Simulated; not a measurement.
# Hg2Cl8PdRb2, a composed functional: a self-consistent calculation at fixed positions

Program: an electronic-structure code (development build), plane waves with its own PAW datasets. The cell is a slab in vacuum. It was generated, and needn't be a real material.

## Input

Lengths are in Å, energies in eV and positions fractional. Keys for the starting density, mixing and convergence are left out.

```yaml
crystal:
  lattice:
    - [9.826167, 0.0, 0.0]
    - [2.109509, 6.441657, 0.0]
    - [0.0, 0.0, 16.476611]
  atoms:
    - { symbol: Hg, position: [0.631059, 0.321616, 0.127981] }
    - { symbol: Hg, position: [0.403963, 0.941108, 0.038454] }
    - { symbol: Cl, position: [0.713663, 0.976518, 0.071153] }
    - { symbol: Cl, position: [0.335623, 0.217689, 0.112211] }
    - { symbol: Cl, position: [0.932987, 0.176021, 0.197965] }
    - { symbol: Cl, position: [0.15065, 0.796695, 0.101609] }
    - { symbol: Cl, position: [0.222096, 0.508884, 0.282935] }
    - { symbol: Cl, position: [0.880603, 0.417171, 0.049076] }
    - { symbol: Pd, position: [0.016432, 0.09922, 0.077695] }
    - { symbol: Rb, position: [0.929188, 0.682, 0.202929] }
    - { symbol: Rb, position: [0.255415, 0.081587, 0.296622] }
    - { symbol: Cl, position: [0.533416, 0.633264, 0.186793] }
    - { symbol: Cl, position: [0.596267, 0.068698, 0.288762] }
kpoints:
  mp_grid: { grid: [2, 3, 1], shift: [0.0, 0.5, 0.0] }
magnetization:
  spin_polarized: false
scf:
  occupations: { method: fermi_dirac }
  lower_state_search: "off"
hamiltonian:
  pseudopotentials: { kind: paw }
  xc: { exchange: pbe, correlation: none }
basis:
  ecutwfc: 420
```

## Result

- Free energy: -49200.3535 eV per cell, -3784.6426 eV per atom (its zero depends on the PAW datasets)
- Energy extrapolated to zero smearing: -49200.2498 eV per cell
- Valence electrons: 132
- k-points at the start of the run: 4
- Spin: not polarised

Electrons near each atom are the smooth valence density's integral over a sphere (radii in Å: Hg 1.40, Cl 1.28, Pd 1.40, Rb 1.40). The spheres may overlap, only waves up to 11 Å⁻¹ are summed, and the values aren't ionic charges.

| Atom | Electrons |
|---|---|
| Hg 1 | 18.55 |
| Hg 2 | 18.54 |
| Cl 3 | 6.16 |
| Cl 4 | 6.29 |
| Cl 5 | 6.30 |
| Cl 6 | 6.35 |
| Cl 7 | 6.14 |
| Cl 8 | 6.27 |
| Pd 9 | 17.64 |
| Rb 10 | 7.46 |
| Rb 11 | 7.44 |
| Cl 12 | 6.21 |
| Cl 13 | 6.06 |

Long-wave Fourier components of the smooth valence density, as its integral over the cell times exp(-iG·r), in electrons:

| h k l | d, Å | Re | Im |
|---|---|---|---|
| 0 0 1 | 16.477 | 73.4 | -83.5 |
| 1 0 0 | 9.338 | -5.35 | -1.86 |
| 0 0 2 | 8.238 | 2.85 | -64.9 |
| 1 0 1 | 8.124 | -1.74 | 6.07 |
| 1 0 -1 | 8.124 | -2.87 | 2.23 |
| 0 1 0 | 6.442 | 26.7 | -21.2 |
| 1 1 0 | 6.297 | 9.41 | -15.1 |
| 1 0 2 | 6.178 | 10.7 | -3.54 |
| 1 0 -2 | 6.178 | -14.8 | -1.07 |
| 0 1 1 | 6.000 | 5.93 | -19.9 |
| 0 1 -1 | 6.000 | 36.3 | -2.84 |
| 1 1 1 | 5.882 | 11.7 | -27.8 |
| 1 1 -1 | 5.882 | 12.2 | -11.5 |
| 0 0 3 | 5.492 | -1.18 | -35.4 |

This state isn't known to be the ground state.
